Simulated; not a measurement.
# Au4Ga4, PBE with spin-orbit coupling: a self-consistent calculation at fixed positions

Program: an electronic-structure code (development build), plane waves with its own PAW datasets. The cell is strained, with displaced atoms. It was generated, and needn't be a real material.

## Input

Lengths are in Å, energies in eV and positions fractional. Keys for the starting density, mixing and convergence are left out.

```yaml
crystal:
  lattice:
    - [6.399044, 0.076336, 0.062965]
    - [0.074785, 6.294729, -0.015763]
    - [0.033673, -0.008605, 3.378865]
  atoms:
    - { symbol: Au, position: [0.201146, 0.020863, 0.230013] }
    - { symbol: Au, position: [0.840394, 0.970746, 0.782573] }
    - { symbol: Au, position: [0.686733, 0.482165, 0.738559] }
    - { symbol: Au, position: [0.286078, 0.504147, 0.226349] }
    - { symbol: Ga, position: [0.612253, 0.22143, 0.210969] }
    - { symbol: Ga, position: [0.426856, 0.778586, 0.781363] }
    - { symbol: Ga, position: [0.080862, 0.312267, 0.726183] }
    - { symbol: Ga, position: [0.930333, 0.706814, 0.262604] }
kpoints:
  mp_grid: { grid: [3, 3, 5], shift: [0.5, 0.5, 0.0] }
magnetization:
  noncollinear: true
  spin_orbit: true
scf:
  occupations: { method: fermi_dirac }
hamiltonian:
  pseudopotentials: { kind: paw_fr }
  xc: pbe
basis:
  ecutwfc: 420
```

## Result

- Free energy: -67879.9451 eV per cell, -8484.9931 eV per atom (its zero depends on the PAW datasets)
- Energy extrapolated to zero smearing: -67879.9095 eV per cell
- Valence electrons: 128
- k-points at the start of the run: 23
- Spin: spinor wavefunctions, with every site's spin moment under 0.01 μB

Electrons near each atom are the smooth valence density's integral over a sphere (radii in Å: Au 1.40, Ga 1.40). The spheres may overlap, only waves up to 11 Å⁻¹ are summed, and the values aren't ionic charges.

| Atom | Electrons |
|---|---|
| Au 1 | 17.98 |
| Au 2 | 18.05 |
| Au 3 | 18.12 |
| Au 4 | 18.13 |
| Ga 5 | 12.27 |
| Ga 6 | 12.20 |
| Ga 7 | 12.33 |
| Ga 8 | 12.37 |

Long-wave Fourier components of the smooth valence density, as its integral over the cell times exp(-iG·r), in electrons:

| h k l | d, Å | Re | Im |
|---|---|---|---|
| 1 0 0 | 6.397 | 5.29 | -1.09 |
| 0 1 0 | 6.293 | -3.72 | -0.11 |
| 1 1 0 | 4.541 | 12.4 | 1.02 |
| 1 -1 0 | 4.434 | 12.1 | -0.46 |
| 0 0 1 | 3.378 | 7.26 | -0.04 |
| 2 0 0 | 3.198 | -16.9 | -1.92 |
| 0 2 0 | 3.147 | 15.2 | 5.09 |
| 1 0 1 | 3.012 | -28.4 | -1.77 |
| 0 1 -1 | 2.983 | 6.67 | 1.78 |
| 0 1 1 | 2.970 | 1.93 | -0.73 |
| 1 0 -1 | 2.963 | 21.1 | 0.06 |
| 2 1 0 | 2.879 | -30.7 | 13.5 |
| 1 2 0 | 2.851 | 2.79 | -2.83 |
| 2 -1 0 | 2.824 | 34.4 | 1.40 |

This state isn't known to be the ground state.
